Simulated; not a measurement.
# Ge18Mn18Lu3, a composed functional: a self-consistent calculation at fixed positions

Program: an electronic-structure code (development build), plane waves with its own PAW datasets. The cell is a slab in vacuum. It was generated, and needn't be a real material.

## Input

Lengths are in Å, energies in eV and positions fractional. Keys for the starting density, mixing and convergence are left out.

```yaml
crystal:
  lattice:
    - [5.387167, 0.0, 0.0]
    - [2.702869, 4.672991, 0.0]
    - [0.0, 0.0, 40.57581985]
  atoms:
    - { symbol: Ge, position: [0.98352, 0.054921, 0.35150436] }
    - { symbol: Ge, position: [0.041428, 0.963988, 0.55393194] }
    - { symbol: Ge, position: [0.049998, 0.996837, 0.75962328] }
    - { symbol: Ge, position: [0.031788, 0.994043, 0.28440109] }
    - { symbol: Ge, position: [0.910539, 0.047098, 0.48971426] }
    - { symbol: Ge, position: [0.983469, 0.987247, 0.70179675] }
    - { symbol: Ge, position: [0.319478, 0.248027, 0.32156411] }
    - { symbol: Ge, position: [0.326194, 0.353093, 0.53470914] }
    - { symbol: Ge, position: [0.360388, 0.287848, 0.7291551] }
    - { symbol: Ge, position: [0.681389, 0.675776, 0.31697259] }
    - { symbol: Ge, position: [0.629541, 0.75202, 0.52511112] }
    - { symbol: Ge, position: [0.741023, 0.6153, 0.72957677] }
    - { symbol: Mn, position: [0.512677, 0.495682, 0.36850252] }
    - { symbol: Mn, position: [0.481249, 0.465619, 0.57631727] }
    - { symbol: Mn, position: [0.493758, 0.429665, 0.78441899] }
    - { symbol: Mn, position: [0.524624, 0.957133, 0.37694512] }
    - { symbol: Mn, position: [0.492357, 0.999178, 0.5789] }
    - { symbol: Mn, position: [0.480214, 0.033054, 0.78406257] }
    - { symbol: Mn, position: [0.074113, 0.444922, 0.36938351] }
    - { symbol: Mn, position: [0.997543, 0.467782, 0.58052727] }
    - { symbol: Mn, position: [0.000107, 0.514552, 0.79051563] }
    - { symbol: Mn, position: [0.995871, 0.480222, 0.25866332] }
    - { symbol: Mn, position: [0.045133, 0.440262, 0.47501437] }
    - { symbol: Mn, position: [0.017262, 0.468311, 0.68048651] }
    - { symbol: Mn, position: [0.515201, 0.985624, 0.2637769] }
    - { symbol: Mn, position: [0.482442, 0.971641, 0.47085457] }
    - { symbol: Mn, position: [0.550339, 0.975705, 0.67278183] }
    - { symbol: Mn, position: [0.495844, 0.483763, 0.26829731] }
    - { symbol: Mn, position: [0.491381, 0.481756, 0.47377948] }
    - { symbol: Mn, position: [0.477573, 0.45062, 0.68316127] }
    - { symbol: Lu, position: [0.974773, 0.986383, 0.21506982] }
    - { symbol: Lu, position: [0.054259, 0.912502, 0.42161287] }
    - { symbol: Lu, position: [0.021916, 0.899134, 0.63529251] }
    - { symbol: Ge, position: [0.293495, 0.407719, 0.20948437] }
    - { symbol: Ge, position: [0.318553, 0.306279, 0.4192644] }
    - { symbol: Ge, position: [0.245913, 0.357255, 0.62418603] }
    - { symbol: Ge, position: [0.722893, 0.700655, 0.21564042] }
    - { symbol: Ge, position: [0.675455, 0.673704, 0.41953966] }
    - { symbol: Ge, position: [0.663337, 0.68441, 0.62962339] }
kpoints:
  mp_grid: { grid: [4, 4, 1], shift: [0.5, 0.0, 0.0] }
magnetization:
  spin_polarized: false
scf:
  occupations: { method: fermi_dirac, width: 0.0225 }
  lower_state_search: "off"
hamiltonian:
  pseudopotentials: { kind: paw }
  xc:
    exchange: { pbe: { weight: 1.0, kappa: 0.895, mu: 0.1262 } }
    correlation: pbesol
efield:
  axis: 3
  dipole_correction: true
basis:
  ecutwfc: 420
```

## Result

- Free energy: -190091.1275 eV per cell, -4874.1315 eV per atom (its zero depends on the PAW datasets)
- Energy extrapolated to zero smearing: -190091.0603 eV per cell
- Valence electrons: 597
- k-points at the start of the run: 8
- Spin: not polarised

Electrons near each atom are the smooth valence density's integral over a sphere (radii in Å: Ge 1.40, Mn 1.40, Lu 1.40). The spheres may overlap, only waves up to 11 Å⁻¹ are summed, and the values aren't ionic charges.

| Atom | Electrons |
|---|---|
| Ge 1 | 12.89 |
| Ge 2 | 12.77 |
| Ge 3 | 12.81 |
| Ge 4 | 12.84 |
| Ge 5 | 12.97 |
| Ge 6 | 13.01 |
| Ge 7 | 13.01 |
| Ge 8 | 13.28 |
| Ge 9 | 13.08 |
| Ge 10 | 12.87 |
| Ge 11 | 12.92 |
| Ge 12 | 12.86 |
| Mn 13 | 14.54 |
| Mn 14 | 14.78 |
| Mn 15 | 14.42 |
| Mn 16 | 14.84 |
| Mn 17 | 14.73 |
| Mn 18 | 14.48 |
| Mn 19 | 14.81 |
| Mn 20 | 14.88 |
| Mn 21 | 14.11 |
| Mn 22 | 14.70 |
| Mn 23 | 14.44 |
| Mn 24 | 14.75 |
| Mn 25 | 14.54 |
| Mn 26 | 14.63 |
| Mn 27 | 14.74 |
| Mn 28 | 14.32 |
| Mn 29 | 14.45 |
| Mn 30 | 14.58 |
| Lu 31 | 22.92 |
| Lu 32 | 22.85 |
| Lu 33 | 23.04 |
| Ge 34 | 12.91 |
| Ge 35 | 13.23 |
| Ge 36 | 13.52 |
| Ge 37 | 13.27 |
| Ge 38 | 13.24 |
| Ge 39 | 13.31 |

Long-wave Fourier components of the smooth valence density, as its integral over the cell times exp(-iG·r), in electrons:

| h k l | d, Å | Re | Im |
|---|---|---|---|
| 0 0 1 | 40.576 | -283 | -3.57 |
| 0 0 2 | 20.288 | -106 | -6.78 |
| 0 0 3 | 13.525 | 43.1 | 2.62 |
| 0 0 4 | 10.144 | 61.0 | 21.3 |
| 0 0 5 | 8.115 | 48.1 | -24.4 |
| 0 0 6 | 6.763 | -49.8 | -2.64 |
| 0 0 7 | 5.796 | -49.4 | 19.5 |
| 0 0 8 | 5.072 | 1.83 | -0.56 |
| 0 1 0 | 4.673 | -7.30 | 1.77 |
| 1 1 0 | 4.671 | -42.2 | 28.8 |
| 1 0 0 | 4.663 | -1.56 | -18.1 |
| 0 1 1 | 4.642 | 9.23 | -19.4 |
| 0 1 -1 | 4.642 | -7.91 | 8.46 |
| 1 1 1 | 4.641 | 3.82 | -16.1 |

This state isn't known to be the ground state.
